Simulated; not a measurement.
# Bi4Au2, r2SCAN: a self-consistent calculation at fixed positions

Program: an electronic-structure code (development build), plane waves with its own PAW datasets. The cell is a known structure type with other elements put in, at an estimated volume, with no exact symmetry. It was generated, and needn't be a real material.

## Input

Lengths are in Å, energies in eV and positions fractional. Keys for the starting density, mixing and convergence are left out.

```yaml
crystal:
  lattice:
    - [-0.05581213, 4.26311645, -0.02435767]
    - [6.63685312, -2.21521045, 0.11064714]
    - [1.19466548, 0.01548518, -5.52090315]
  atoms:
    - { symbol: Bi, position: [0.146089, 0.362208, 0.776588] }
    - { symbol: Bi, position: [0.735499, 0.675754, 0.285508] }
    - { symbol: Bi, position: [0.574898, 0.099862, 0.288776] }
    - { symbol: Bi, position: [0.444513, 0.896054, 0.835304] }
    - { symbol: Au, position: [0.245885, 0.428009, 0.221929] }
    - { symbol: Au, position: [0.837716, 0.555574, 0.802001] }
kpoints:
  mp_grid: { grid: [5, 3, 3], shift: [0.0, 0.5, 0.0] }
magnetization:
  spin_polarized: false
scf:
  occupations: { method: gaussian, width: 0.0487 }
  lower_state_search: "off"
hamiltonian:
  pseudopotentials: { kind: paw }
  xc: r2scan
basis:
  ecutwfc: 500
```

## Result

- Free energy: -75966.6155 eV per cell, -12661.1026 eV per atom (its zero depends on the PAW datasets)
- Energy extrapolated to zero smearing: -75966.6131 eV per cell
- Valence electrons: 98
- k-points at the start of the run: 23
- Spin: not polarised

Electrons near each atom are the smooth valence density's integral over a sphere (radii in Å: Bi 1.40, Au 1.40). The spheres may overlap, only waves up to 11 Å⁻¹ are summed, and the values aren't ionic charges.

| Atom | Electrons |
|---|---|
| Bi 1 | 13.31 |
| Bi 2 | 13.08 |
| Bi 3 | 12.82 |
| Bi 4 | 12.82 |
| Au 5 | 18.22 |
| Au 6 | 18.33 |

Long-wave Fourier components of the smooth valence density, as its integral over the cell times exp(-iG·r), in electrons:

| h k l | d, Å | Re | Im |
|---|---|---|---|
| 0 1 0 | 6.478 | -24.7 | 0.32 |
| 0 0 1 | 5.538 | 10.7 | -1.85 |
| 0 1 1 | 4.691 | -10.5 | -1.52 |
| 1 -1 0 | 4.082 | -5.14 | 6.72 |
| 1 0 0 | 4.016 | -5.45 | 1.04 |
| 0 1 -1 | 3.851 | 0.89 | 4.76 |
| 1 -1 -1 | 3.370 | -11.8 | 14.5 |
| 1 0 1 | 3.367 | -0.14 | 8.32 |
| 0 2 0 | 3.239 | 15.7 | 3.51 |
| 1 -1 1 | 3.208 | 4.57 | -10.4 |
| 1 0 -1 | 3.146 | 2.15 | -16.0 |
| 1 -2 0 | 3.076 | -34.4 | -4.00 |
| 0 2 1 | 3.072 | -6.28 | 12.0 |
| 1 1 0 | 2.993 | -36.9 | -0.16 |

This state isn't known to be the ground state.
